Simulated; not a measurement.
# In2Sb4S7Br2, a composed functional: a self-consistent calculation at fixed positions

Program: an electronic-structure code (development build), plane waves with its own PAW datasets. The cell is a crystal's, with a point defect. It was generated, and needn't be a real material.

## Input

Lengths are in Å, energies in eV and positions fractional. Keys for the starting density, mixing and convergence are left out.

```yaml
crystal:
  lattice:
    - [0.047001, 3.663364, -0.038264]
    - [10.000158, -1.709061, 0.257194]
    - [-4.600983, 1.878832, -10.098119]
  atoms:
    - { symbol: In, position: [0.356573, 0.095817, 0.429512] }
    - { symbol: In, position: [0.645005, 0.892746, 0.563214] }
    - { symbol: Sb, position: [0.004816, 0.303153, 0.20617] }
    - { symbol: Sb, position: [0.957709, 0.687993, 0.788141] }
    - { symbol: Sb, position: [0.73231, 0.299707, 0.900545] }
    - { symbol: Sb, position: [0.283405, 0.706653, 0.102717] }
    - { symbol: S, position: [0.192084, 0.071378, 0.657713] }
    - { symbol: S, position: [0.808932, 0.915158, 0.349349] }
    - { symbol: S, position: [0.283446, 0.505471, 0.87976] }
    - { symbol: S, position: [0.698152, 0.506494, 0.142433] }
    - { symbol: S, position: [0.836892, 0.822471, 0.030295] }
    - { symbol: S, position: [0.47776, 0.136589, 0.21132] }
    - { symbol: S, position: [0.526372, 0.868669, 0.796675] }
    - { symbol: Br, position: [0.889176, 0.328606, 0.537627] }
    - { symbol: Br, position: [0.146945, 0.676781, 0.472538] }
kpoints:
  mp_grid: { grid: [5, 2, 2], shift: [0.5, 0.0, 0.0] }
magnetization:
  spin_polarized: false
scf:
  occupations: { method: gaussian, width: 0.2585 }
  lower_state_search: "off"
hamiltonian:
  pseudopotentials: { kind: paw }
  xc: { exchange: r2scan, correlation: pbe }
basis:
  ecutwfc: 500
```

## Result

- Free energy: -49149.5707 eV per cell, -3276.6380 eV per atom (its zero depends on the PAW datasets)
- Energy extrapolated to zero smearing: -49149.5600 eV per cell
- Valence electrons: 142
- k-points at the start of the run: 12
- Spin: not polarised

Electrons near each atom are the smooth valence density's integral over a sphere (radii in Å: In 1.40, Sb 1.40, S 1.32, Br 1.40). The spheres may overlap, only waves up to 11 Å⁻¹ are summed, and the values aren't ionic charges.

| Atom | Electrons |
|---|---|
| In 1 | 11.44 |
| In 2 | 11.54 |
| Sb 3 | 12.93 |
| Sb 4 | 12.97 |
| Sb 5 | 12.77 |
| Sb 6 | 13.07 |
| S 7 | 5.48 |
| S 8 | 5.53 |
| S 9 | 5.38 |
| S 10 | 5.30 |
| S 11 | 5.53 |
| S 12 | 5.43 |
| S 13 | 5.35 |
| Br 14 | 6.13 |
| Br 15 | 6.19 |

Long-wave Fourier components of the smooth valence density, as its integral over the cell times exp(-iG·r), in electrons:

| h k l | d, Å | Re | Im |
|---|---|---|---|
| 0 0 1 | 9.965 | 4.56 | -1.78 |
| 0 1 0 | 9.008 | 4.03 | 6.22 |
| 0 1 -1 | 8.902 | -13.9 | 4.74 |
| 0 1 1 | 5.575 | -39.9 | 1.77 |
| 0 1 -2 | 5.500 | -3.92 | 4.45 |
| 0 2 -1 | 5.011 | -15.7 | 1.41 |
| 0 0 2 | 4.982 | 1.95 | -2.01 |
| 0 2 0 | 4.504 | -26.0 | 3.50 |
| 0 2 -2 | 4.451 | 1.20 | 2.28 |
| 0 1 2 | 3.723 | 16.2 | 3.67 |
| 0 1 -3 | 3.685 | -17.1 | 4.20 |
| 1 0 0 | 3.595 | 6.85 | 4.72 |
| 1 -1 1 | 3.578 | 2.64 | 0.69 |
| 0 2 1 | 3.560 | -20.1 | 3.19 |

This state isn't known to be the ground state.
